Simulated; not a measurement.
# Li3Sn3, PBE: a self-consistent calculation at fixed positions

Program: an electronic-structure code (development build), plane waves with its own PAW datasets. The cell is strained, with displaced atoms. It was generated, and needn't be a real material.

## Input

Lengths are in Å, energies in eV and positions fractional. Keys for the starting density, mixing and convergence are left out.

```yaml
crystal:
  lattice:
    - [5.287605, -0.013704, 0.009978]
    - [-0.008429, 3.185588, 0.042021]
    - [-1.967561, 0.104156, 7.533865]
  atoms:
    - { symbol: Li, position: [0.273072, 0.493455, 0.335411] }
    - { symbol: Li, position: [0.726674, 0.475724, 0.670337] }
    - { symbol: Sn, position: [0.219603, 0.976002, 0.669377] }
    - { symbol: Sn, position: [0.761836, 0.940715, 0.355076] }
    - { symbol: Li, position: [0.484629, 0.533334, 0.991271] }
    - { symbol: Sn, position: [0.002069, 0.960599, 0.013398] }
kpoints:
  mp_grid: { grid: [4, 6, 3], shift: [0.0, 0.5, 0.0] }
magnetization:
  spin_polarized: false
scf:
  occupations: { method: fermi_dirac }
  lower_state_search: "off"
hamiltonian:
  pseudopotentials: { kind: paw }
  xc: pbe
basis:
  ecutwfc: 420
```

## Result

- Free energy: -18688.6074 eV per cell, -3114.7679 eV per atom (its zero depends on the PAW datasets)
- Energy extrapolated to zero smearing: -18688.5811 eV per cell
- Valence electrons: 51
- k-points at the start of the run: 36
- Spin: not polarised

Electrons near each atom are the smooth valence density's integral over a sphere (radii in Å: Li 1.40, Sn 1.40). The spheres may overlap, only waves up to 11 Å⁻¹ are summed, and the values aren't ionic charges.

| Atom | Electrons |
|---|---|
| Li 1 | 2.63 |
| Li 2 | 2.63 |
| Sn 3 | 12.24 |
| Sn 4 | 12.22 |
| Li 5 | 2.59 |
| Sn 6 | 12.20 |

Long-wave Fourier components of the smooth valence density, as its integral over the cell times exp(-iG·r), in electrons:

| h k l | d, Å | Re | Im |
|---|---|---|---|
| 0 0 1 | 7.536 | -1.28 | 0.20 |
| 1 0 0 | 5.119 | 11.2 | -0.21 |
| 1 0 -1 | 4.835 | -6.64 | -1.91 |
| 1 0 1 | 3.813 | 19.0 | -1.49 |
| 0 0 2 | 3.768 | 1.95 | -0.15 |
| 1 0 -2 | 3.479 | 19.4 | 4.67 |
| 0 1 0 | 3.185 | 19.2 | 6.57 |
| 0 1 1 | 2.962 | 0.92 | 0.41 |
| 0 1 -1 | 2.906 | -2.21 | -0.13 |
| 1 0 2 | 2.725 | -5.47 | -0.45 |
| 1 1 0 | 2.706 | 9.88 | 1.68 |
| 1 -1 0 | 2.702 | 12.5 | -2.11 |
| 1 -1 -1 | 2.679 | -7.94 | 1.14 |
| 1 1 -1 | 2.641 | -5.94 | -3.11 |

This state isn't known to be the ground state.
